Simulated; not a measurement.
# Se4Nb2Na2, a composed functional: a self-consistent calculation at fixed positions

Program: an electronic-structure code (development build), plane waves with its own PAW datasets. The cell is strained, with displaced atoms. It was generated, and needn't be a real material.

## Input

Lengths are in Å, energies in eV and positions fractional. Keys for the starting density, mixing and convergence are left out.

```yaml
crystal:
  lattice:
    - [1.733207, 3.001766, 0.011592]
    - [-1.729708, 2.999746, 0.006473]
    - [0.022626, 0.046107, 15.364283]
  atoms:
    - { symbol: Se, position: [0.290642, 0.247485, 0.125721] }
    - { symbol: Se, position: [0.734745, 0.596661, 0.652961] }
    - { symbol: Se, position: [0.328819, 0.286988, 0.361577] }
    - { symbol: Se, position: [0.651391, 0.677718, 0.846109] }
    - { symbol: Nb, position: [0.105055, 0.911492, 0.24614] }
    - { symbol: Nb, position: [0.992832, 0.970128, 0.743804] }
    - { symbol: Na, position: [0.902564, 0.037315, 0.99601] }
    - { symbol: Na, position: [0.93533, 0.07999, 0.493102] }
kpoints:
  mp_grid: { grid: [6, 6, 2], shift: [0.0, 0.0, 0.0] }
magnetization:
  spin_polarized: false
scf:
  occupations: { method: fermi_dirac }
  lower_state_search: "off"
hamiltonian:
  pseudopotentials: { kind: paw }
  xc:
    exchange: { pbe: { weight: 1.0, kappa: 1.117, mu: 0.2283 } }
    correlation: lyp
basis:
  ecutwfc: 420
```

## Result

- Free energy: -34013.4825 eV per cell, -4251.6853 eV per atom (its zero depends on the PAW datasets)
- Energy extrapolated to zero smearing: -34013.4645 eV per cell
- Valence electrons: 108
- k-points at the start of the run: 40
- Spin: not polarised

Electrons near each atom are the smooth valence density's integral over a sphere (radii in Å: Se 1.40, Nb 1.40, Na 1.40). The spheres may overlap, only waves up to 11 Å⁻¹ are summed, and the values aren't ionic charges.

| Atom | Electrons |
|---|---|
| Se 1 | 15.25 |
| Se 2 | 15.54 |
| Se 3 | 15.25 |
| Se 4 | 15.36 |
| Nb 5 | 11.31 |
| Nb 6 | 11.80 |
| Na 7 | 8.36 |
| Na 8 | 8.34 |

Long-wave Fourier components of the smooth valence density, as its integral over the cell times exp(-iG·r), in electrons:

| h k l | d, Å | Re | Im |
|---|---|---|---|
| 0 0 1 | 15.364 | 0.68 | 2.49 |
| 0 0 2 | 7.682 | -19.6 | -0.59 |
| 0 0 3 | 5.121 | 2.45 | -10.3 |
| 0 0 4 | 3.841 | -12.2 | -0.05 |
| 0 0 5 | 3.073 | -3.81 | -4.34 |
| 1 0 0 | 3.001 | 8.39 | 2.29 |
| 1 1 0 | 3.001 | -3.26 | -6.67 |
| 0 1 0 | 2.998 | 8.63 | -5.42 |
| 1 1 1 | 2.948 | 17.9 | 5.05 |
| 1 0 1 | 2.948 | -37.5 | -0.13 |
| 0 1 1 | 2.943 | -21.9 | -5.67 |
| 1 0 -1 | 2.942 | 32.7 | -2.50 |
| 0 1 -1 | 2.942 | 31.3 | 11.4 |
| 1 1 -1 | 2.942 | -23.1 | -4.71 |

This state isn't known to be the ground state.
